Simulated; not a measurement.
# FeCl2, r2SCAN: a self-consistent calculation at fixed positions

Program: an electronic-structure code (development build), plane waves with its own PAW datasets. The cell is a known structure type with other elements put in, then strained and with its atoms displaced. It was generated, and needn't be a real material.

## Input

Lengths are in Å, energies in eV and positions fractional. Keys for the starting density, mixing and convergence are left out.

```yaml
crystal:
  lattice:
    - [3.600265, -0.020347, -0.003529]
    - [-1.817753, 3.121803, 0.004295]
    - [-0.005819, 0.004819, 5.88816]
  atoms:
    - { symbol: Fe, position: [0.999596, 0.00212, 0.012924] }
    - { symbol: Cl, position: [0.668977, 0.344052, 0.226316] }
    - { symbol: Cl, position: [0.33706, 0.656172, 0.771498] }
kpoints:
  mp_grid: { grid: [6, 6, 3], shift: [0.5, 0.5, 0.0] }
magnetization:
  spin_polarized: true
scf:
  occupations: { method: fermi_dirac }
hamiltonian:
  pseudopotentials: { kind: paw }
  xc: r2scan
basis:
  ecutwfc: 500
```

## Result

- Free energy: -6656.1939 eV per cell, -2218.7313 eV per atom (its zero depends on the PAW datasets)
- Energy extrapolated to zero smearing: -6656.1848 eV per cell
- Valence electrons: 30
- k-points at the start of the run: 54
- Spin: collinear
- Total spin moment of the cell: about 4.0 μB

Electrons near each atom are the smooth valence density's integral over a sphere (radii in Å: Fe 1.40, Cl 1.28). The spheres may overlap, only waves up to 11 Å⁻¹ are summed, and the values aren't ionic charges. The spin moments are the program's own, from other spheres that don't overlap.

| Atom | Electrons | Spin moment, μB |
|---|---|---|
| Fe 1 | 15.12 | 3.53 |
| Cl 2 | 6.31 | 0.13 |
| Cl 3 | 6.26 | 0.13 |

Long-wave Fourier components of the smooth valence density, as the integral over the cell of the density times exp(-iG·r), in electrons:

| h k l | d, Å | Re | Im |
|---|---|---|---|
| 0 0 1 | 5.888 | 15.9 | -1.11 |
| 1 -1 0 | 3.132 | 8.30 | 0.24 |
| 0 1 0 | 3.111 | 7.36 | -0.15 |
| 1 0 0 | 3.101 | 7.74 | 0.10 |
| 0 0 2 | 2.944 | 4.61 | -1.92 |
| 1 -1 -1 | 2.768 | 15.8 | 0.92 |
| 1 -1 1 | 2.762 | 4.94 | -0.64 |
| 0 1 1 | 2.753 | 5.11 | -1.05 |
| 0 1 -1 | 2.749 | 15.3 | 0.70 |
| 1 0 -1 | 2.745 | 4.98 | 1.05 |
| 1 0 1 | 2.743 | 15.5 | -0.90 |
| 1 -1 -2 | 2.148 | 11.2 | 1.53 |
| 1 -1 2 | 2.142 | 9.53 | -1.34 |
| 0 1 2 | 2.140 | 9.79 | -1.56 |

This state isn't known to be the ground state.
